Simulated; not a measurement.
# B7P8, r2SCAN: a self-consistent calculation at fixed positions

Program: an electronic-structure code (development build), plane waves with its own PAW datasets. The cell is a crystal's, with a point defect. It was generated, and needn't be a real material.

## Input

Lengths are in Å, energies in eV and positions fractional. Keys for the starting density, mixing and convergence are left out.

```yaml
crystal:
  lattice:
    - [0.0, 4.50250494, 4.50250494]
    - [4.50250494, 0.0, 4.50250494]
    - [4.50250494, 4.50250494, 0.0]
  atoms:
    - { symbol: B, position: [0.0, 0.0, 0.5] }
    - { symbol: B, position: [0.0, 0.5, 0.0] }
    - { symbol: B, position: [0.0, 0.5, 0.5] }
    - { symbol: B, position: [0.5, 0.0, 0.0] }
    - { symbol: B, position: [0.5, 0.0, 0.5] }
    - { symbol: B, position: [0.5, 0.5, 0.0] }
    - { symbol: B, position: [0.5, 0.5, 0.5] }
    - { symbol: P, position: [0.128133234, 0.128133234, 0.128133234], spin: 0.5 }
    - { symbol: P, position: [0.128133234, 0.128133234, 0.615600298], spin: 0.5 }
    - { symbol: P, position: [0.128133234, 0.615600298, 0.128133234], spin: 0.5 }
    - { symbol: P, position: [0.125, 0.625, 0.625] }
    - { symbol: P, position: [0.615600298, 0.128133234, 0.128133234], spin: 0.5 }
    - { symbol: P, position: [0.625, 0.125, 0.625] }
    - { symbol: P, position: [0.625, 0.625, 0.125] }
    - { symbol: P, position: [0.625, 0.625, 0.625] }
kpoints:
  mp_grid: { grid: [4, 4, 4], shift: [0.0, 0.0, 0.0] }
magnetization:
  spin_polarized: true
scf:
  occupations: { method: gaussian, width: 0.0695 }
hamiltonian:
  pseudopotentials: { kind: paw }
  xc: r2scan
basis:
  ecutwfc: 500
total_charge: -1
```

## Result

- Free energy: -7163.5550 eV per cell, -477.5703 eV per atom (its zero depends on the PAW datasets)
- Energy extrapolated to zero smearing: -7163.5524 eV per cell
- Valence electrons: 62
- k-points at the start of the run: 8
- Spin: collinear
- Total spin moment of the cell: about 0.3 μB

Electrons near each atom are the smooth valence density's integral over a sphere (radii in Å: B 1.15, P 1.39). The spheres may overlap, only waves up to 11 Å⁻¹ are summed, and the values aren't ionic charges. The spin moments are the program's own, from other spheres that don't overlap.

| Atom | Electrons | Spin moment, μB |
|---|---|---|
| B 1 | 3.41 | 0.00 |
| B 2 | 3.41 | 0.00 |
| B 3 | 3.41 | 0.00 |
| B 4 | 3.41 | 0.00 |
| B 5 | 3.41 | 0.00 |
| B 6 | 3.41 | 0.00 |
| B 7 | 3.40 | 0.00 |
| P 8 | 5.08 | 0.03 |
| P 9 | 5.08 | 0.03 |
| P 10 | 5.08 | 0.03 |
| P 11 | 5.31 | 0.00 |
| P 12 | 5.08 | 0.03 |
| P 13 | 5.31 | 0.00 |
| P 14 | 5.31 | 0.00 |
| P 15 | 5.31 | 0.00 |

Long-wave Fourier components of the smooth valence density, as its integral over the cell times exp(-iG·r), in electrons:

| h k l | d, Å | Re | Im |
|---|---|---|---|
| 0 0 1 | 5.199 | -2.42 | -0.39 |
| 0 1 0 | 5.199 | -2.42 | -0.39 |
| 1 0 0 | 5.199 | -2.42 | -0.39 |
| 1 1 1 | 5.199 | -2.42 | 0.39 |
| 0 1 1 | 4.503 | -2.56 | 0.00 |
| 1 0 1 | 4.503 | -2.56 | 0.00 |
| 1 1 0 | 4.503 | -2.56 | 0.00 |
| 0 1 -1 | 3.184 | -1.41 | 0.00 |
| 1 0 -1 | 3.184 | -1.41 | 0.00 |
| 1 1 2 | 3.184 | -1.41 | 0.00 |
| 1 2 1 | 3.184 | -1.41 | 0.00 |
| 1 -1 0 | 3.184 | -1.41 | 0.00 |
| 2 1 1 | 3.184 | -1.41 | 0.00 |
| 0 1 2 | 2.715 | -1.23 | 0.12 |

This state isn't known to be the ground state.
